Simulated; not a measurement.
# H2Ca2C, PBE0: a self-consistent calculation at fixed positions

Program: an electronic-structure code (development build), plane waves with its own PAW datasets. The cell is a known structure type with other elements put in, then strained and with its atoms displaced. It was generated, and needn't be a real material.

## Input

Lengths are in Å, energies in eV and positions fractional. Keys for the starting density, mixing and convergence are left out.

```yaml
crystal:
  lattice:
    - [1.791839, 3.125018, 0.017767]
    - [-1.765829, 3.11, 0.042062]
    - [-0.039858, 0.056669, 5.99456]
  atoms:
    - { symbol: H, position: [0.331991, 0.311997, 0.587008] }
    - { symbol: H, position: [0.655905, 0.684034, 0.405421] }
    - { symbol: Ca, position: [0.346518, 0.339026, 0.220186] }
    - { symbol: Ca, position: [0.678356, 0.657842, 0.739557] }
    - { symbol: C, position: [0.969525, 0.991509, 0.987808] }
kpoints:
  mp_grid: { grid: [4, 4, 2], shift: [0, 0, 0] }
magnetization:
  spin_polarized: false
scf:
  occupations: { method: fermi_dirac }
hamiltonian:
  pseudopotentials: { kind: paw }
  xc: pbe0
basis:
  ecutwfc: 420
```

## Result

The hybrid ran on the mesh above. Its free energy and density were then corrected to a 6×6×3 mesh, by adding the change that a PBE run showed between the two meshes.

- Free energy: -3916.3023 eV per cell, -783.2605 eV per atom (its zero depends on the PAW datasets)
- Valence electrons: 26
- k-points at the start of the run: 20
- Spin: not polarised

Electrons near each atom are the smooth valence density's integral over a sphere (radii in Å: H 0.66, Ca 1.40, C 1.06). The spheres may overlap, only waves up to 11 Å⁻¹ are summed, and the values aren't ionic charges.

| Atom | Electrons |
|---|---|
| H 1 | 0.67 |
| H 2 | 0.67 |
| Ca 3 | 8.62 |
| Ca 4 | 8.65 |
| C 5 | 3.43 |

Long-wave Fourier components of the smooth valence density, as its integral over the cell times exp(-iG·r), in electrons:

| h k l | d, Å | Re | Im |
|---|---|---|---|
| 0 0 1 | 5.993 | 2.97 | 0.37 |
| 1 1 0 | 3.117 | -3.85 | 0.93 |
| 1 0 0 | 3.101 | -4.26 | 0.92 |
| 0 1 0 | 3.078 | -4.44 | 0.07 |
| 0 0 2 | 2.997 | -7.96 | -2.41 |
| 1 1 1 | 2.787 | 11.2 | 1.23 |
| 0 1 1 | 2.762 | -5.73 | -0.93 |
| 1 0 -1 | 2.757 | 10.7 | -1.48 |
| 1 0 1 | 2.752 | -5.89 | 0.20 |
| 1 1 -1 | 2.744 | -5.89 | 2.25 |
| 0 1 -1 | 2.715 | 10.1 | -1.00 |
| 1 1 2 | 2.181 | 6.23 | 1.40 |
| 0 1 2 | 2.170 | 3.47 | 1.09 |
| 1 0 -2 | 2.158 | 6.46 | -1.51 |

This state isn't known to be the ground state.
